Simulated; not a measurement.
# CdGa2Se4, r2SCAN: a self-consistent calculation at fixed positions

Program: an electronic-structure code (development build), plane waves with its own PAW datasets. The cell is a known structure type with other elements put in, at an estimated volume, with no exact symmetry. It was generated, and needn't be a real material.

## Input

Lengths are in Å, energies in eV and positions fractional. Keys for the starting density, mixing and convergence are left out.

```yaml
crystal:
  lattice:
    - [-0.05021534, 5.67515079, 0.0889958]
    - [5.78934769, -0.05021534, -0.04939492]
    - [2.91743718, 2.72621797, -5.64360019]
  atoms:
    - { symbol: Cd, position: [0.998644, 0.015625, 0.009262] }
    - { symbol: Ga, position: [0.75057, 0.247071, 0.51082] }
    - { symbol: Ga, position: [0.486656, 0.498329, 0.014281] }
    - { symbol: Se, position: [0.389954, 0.412173, 0.72312] }
    - { symbol: Se, position: [0.582936, 0.133297, 0.284038] }
    - { symbol: Se, position: [0.881796, 0.884252, 0.687809] }
    - { symbol: Se, position: [0.134271, 0.610529, 0.271734] }
kpoints:
  mp_grid: { grid: [4, 4, 3], shift: [0.5, 0.0, 0.5] }
magnetization:
  spin_polarized: false
scf:
  occupations: { method: fermi_dirac }
  lower_state_search: "off"
hamiltonian:
  pseudopotentials: { kind: paw }
  xc: r2scan
basis:
  ecutwfc: 500
```

## Result

- Free energy: -37765.9715 eV per cell, -5395.1388 eV per atom (its zero depends on the PAW datasets)
- Energy extrapolated to zero smearing: -37765.9715 eV per cell
- Valence electrons: 110
- k-points at the start of the run: 24
- Spin: not polarised

Electrons near each atom are the smooth valence density's integral over a sphere (radii in Å: Cd 1.40, Ga 1.40, Se 1.40). The spheres may overlap, only waves up to 11 Å⁻¹ are summed, and the values aren't ionic charges.

| Atom | Electrons |
|---|---|
| Cd 1 | 18.64 |
| Ga 2 | 12.21 |
| Ga 3 | 11.99 |
| Se 4 | 15.06 |
| Se 5 | 15.10 |
| Se 6 | 15.10 |
| Se 7 | 15.08 |

Long-wave Fourier components of the smooth valence density, as the integral over the cell of the density times exp(-iG·r), in electrons:

| h k l | d, Å | Re | Im |
|---|---|---|---|
| 0 0 1 | 5.661 | 4.72 | -2.05 |
| 0 1 1 | 5.189 | 1.25 | 7.43 |
| 1 0 0 | 5.135 | 2.79 | 7.36 |
| 0 1 0 | 5.119 | 3.30 | -12.3 |
| 1 0 1 | 5.010 | 0.91 | -12.4 |
| 1 -1 0 | 4.087 | 16.3 | 2.56 |
| 1 1 1 | 4.017 | 16.1 | -4.68 |
| 1 -1 -1 | 3.368 | 34.4 | -40.1 |
| 1 1 0 | 3.292 | 35.1 | 45.0 |
| 1 -1 1 | 3.261 | 26.9 | 43.7 |
| 1 1 2 | 3.260 | 34.7 | -47.6 |
| 1 0 -1 | 3.188 | 7.59 | -12.8 |
| 0 1 2 | 3.186 | 12.8 | -11.6 |
| 0 1 -1 | 3.138 | 3.98 | 6.94 |

This state isn't known to be the ground state.
